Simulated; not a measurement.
# P2Fe2Se6, B3LYP: a self-consistent calculation at fixed positions

Program: an electronic-structure code (development build), plane waves with its own PAW datasets. The cell matches entry 1527653 of the Crystallography Open Database, at 0.993 times its volume per atom.

## Input

Lengths are in Å, energies in eV and positions fractional. Keys for the starting density, mixing and convergence are left out.

```yaml
crystal:
  lattice:
    - [6.251017, 0.0, 0.0]
    - [-3.125509, 5.41354, 0.0]
    - [-3.125509, 1.804513, 6.585269]
  atoms:
    - { symbol: P, position: [0.5569, 0.4431, 0.6707] }
    - { symbol: Fe, position: [0.8313, 0.1687, 0.4939] }
    - { symbol: Fe, position: [0.1658, 0.8342, 0.4974] }
    - { symbol: Se, position: [0.5697, 0.0582, 0.7438] }
    - { symbol: Se, position: [0.9418, 0.7677, 0.7438] }
    - { symbol: Se, position: [0.2323, 0.4303, 0.7438] }
    - { symbol: P, position: [0.4437, 0.5563, 0.3311] }
    - { symbol: Se, position: [0.4115, 0.917, 0.24] }
    - { symbol: Se, position: [0.083, 0.2545, 0.24] }
    - { symbol: Se, position: [0.7455, 0.5885, 0.24] }
kpoints:
  mp_grid: { grid: [2, 2, 2], shift: [0, 0, 0] }
magnetization:
  spin_polarized: false
scf:
  occupations: { method: fermi_dirac, width: 0.0979 }
hamiltonian:
  pseudopotentials: { kind: paw }
  xc: b3lyp
basis:
  ecutwfc: 420
```

## Result

The hybrid ran on the mesh above. Its free energy and density were then corrected to a 4×4×3 mesh, by adding the change that a BLYP run showed between the two meshes.

- Free energy: -43368.1178 eV per cell, -4336.8118 eV per atom (its zero depends on the PAW datasets)
- Valence electrons: 138
- k-points at the start of the run: 4
- Spin: not polarised

Electrons near each atom are the smooth valence density's integral over a sphere (radii in Å: P 1.39, Fe 1.40, Se 1.40). The spheres may overlap, only waves up to 11 Å⁻¹ are summed, and the values aren't ionic charges.

| Atom | Electrons |
|---|---|
| P 1 | 4.85 |
| Fe 2 | 15.25 |
| Fe 3 | 15.39 |
| Se 4 | 15.04 |
| Se 5 | 15.04 |
| Se 6 | 15.04 |
| P 7 | 5.26 |
| Se 8 | 15.13 |
| Se 9 | 15.13 |
| Se 10 | 15.13 |

Long-wave Fourier components of the smooth valence density, as the integral over the cell of the density times exp(-iG·r), in electrons:

| h k l | d, Å | Re | Im |
|---|---|---|---|
| 0 0 1 | 6.585 | -32.2 | -0.79 |
| 0 1 0 | 5.221 | 9.42 | 3.18 |
| 1 0 0 | 5.221 | 9.42 | -3.18 |
| 1 -1 -1 | 5.221 | 9.42 | 3.18 |
| 0 1 1 | 4.747 | -11.7 | 1.67 |
| 1 -1 0 | 4.747 | -11.7 | 1.67 |
| 1 0 -1 | 4.747 | -11.7 | -1.67 |
| 0 1 -1 | 3.649 | -9.30 | -1.48 |
| 1 0 1 | 3.649 | -9.30 | 1.48 |
| 1 -1 -2 | 3.649 | -9.30 | -1.48 |
| 0 0 2 | 3.293 | -46.4 | -5.68 |
| 1 -1 1 | 3.192 | 11.7 | -2.22 |
| 0 1 2 | 3.192 | 11.7 | -2.22 |
| 1 0 -2 | 3.192 | 11.7 | 2.22 |

This state isn't known to be the ground state. Spin polarisation was switched off, and a magnetic state may lie much lower.
